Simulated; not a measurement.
# Mn4Ge4Y4, PBE: a self-consistent calculation at fixed positions

Program: an electronic-structure code (development build), plane waves with its own PAW datasets. The cell is strained, with displaced atoms. It was generated, and needn't be a real material.

## Input

Lengths are in Å, energies in eV and positions fractional. Keys for the starting density, mixing and convergence are left out.

```yaml
crystal:
  lattice:
    - [7.217721, 0.118452, 0.000502]
    - [0.069073, 4.238212, -0.043683]
    - [0.000582, -0.086897, 8.329998]
  atoms:
    - { symbol: Mn, position: [0.149304, 0.306409, 0.025557] }
    - { symbol: Mn, position: [0.355013, 0.815289, 0.619047] }
    - { symbol: Mn, position: [0.656236, 0.272259, 0.413064] }
    - { symbol: Mn, position: [0.815309, 0.787121, 0.963901] }
    - { symbol: Ge, position: [0.236817, 0.268028, 0.377527] }
    - { symbol: Ge, position: [0.26474, 0.692066, 0.894333] }
    - { symbol: Ge, position: [0.791922, 0.204604, 0.153574] }
    - { symbol: Ge, position: [0.715522, 0.774388, 0.539862] }
    - { symbol: "Y", position: [0.001574, 0.265214, 0.676017] }
    - { symbol: "Y", position: [0.441375, 0.753154, 0.199906] }
    - { symbol: "Y", position: [0.568258, 0.20868, 0.817068] }
    - { symbol: "Y", position: [0.952819, 0.772401, 0.321307] }
kpoints:
  mp_grid: { grid: [3, 4, 2], shift: [0.0, 0.0, 0.0] }
magnetization:
  spin_polarized: false
scf:
  occupations: { method: fermi_dirac }
  lower_state_search: "off"
hamiltonian:
  pseudopotentials: { kind: paw }
  xc: pbe
basis:
  ecutwfc: 420
```

## Result

- Free energy: -48168.3045 eV per cell, -4014.0254 eV per atom (its zero depends on the PAW datasets)
- Energy extrapolated to zero smearing: -48167.9328 eV per cell
- Valence electrons: 160
- k-points at the start of the run: 14
- Spin: not polarised

Electrons near each atom are the smooth valence density's integral over a sphere (radii in Å: Mn 1.40, Ge 1.40, Y 1.40). The spheres may overlap, only waves up to 11 Å⁻¹ are summed, and the values aren't ionic charges.

| Atom | Electrons |
|---|---|
| Mn 1 | 14.35 |
| Mn 2 | 14.22 |
| Mn 3 | 14.56 |
| Mn 4 | 14.24 |
| Ge 5 | 12.91 |
| Ge 6 | 13.21 |
| Ge 7 | 13.22 |
| Ge 8 | 13.24 |
| Y 9 | 8.80 |
| Y 10 | 8.81 |
| Y 11 | 8.91 |
| Y 12 | 9.12 |

Long-wave Fourier components of the smooth valence density, as the integral over the cell of the density times exp(-iG·r), in electrons:

| h k l | d, Å | Re | Im |
|---|---|---|---|
| 0 0 1 | 8.329 | -0.64 | -5.93 |
| 1 0 0 | 7.215 | -0.96 | 4.67 |
| 1 0 1 | 5.455 | 25.6 | -12.5 |
| 1 0 -1 | 5.452 | 4.55 | -0.94 |
| 0 1 0 | 4.236 | 3.74 | -0.58 |
| 0 0 2 | 4.164 | 19.0 | 7.53 |
| 0 1 -1 | 3.808 | 14.1 | -0.45 |
| 0 1 1 | 3.744 | -23.8 | 3.01 |
| 1 1 0 | 3.706 | -3.28 | 1.90 |
| 1 0 2 | 3.608 | 10.6 | 4.60 |
| 2 0 0 | 3.607 | -38.2 | 1.97 |
| 1 0 -2 | 3.606 | -0.56 | 7.50 |
| 1 -1 0 | 3.602 | -4.57 | 20.6 |
| 1 1 -1 | 3.409 | -4.97 | 10.5 |

This state isn't known to be the ground state. Spin polarisation was switched off, and a magnetic state may lie much lower.
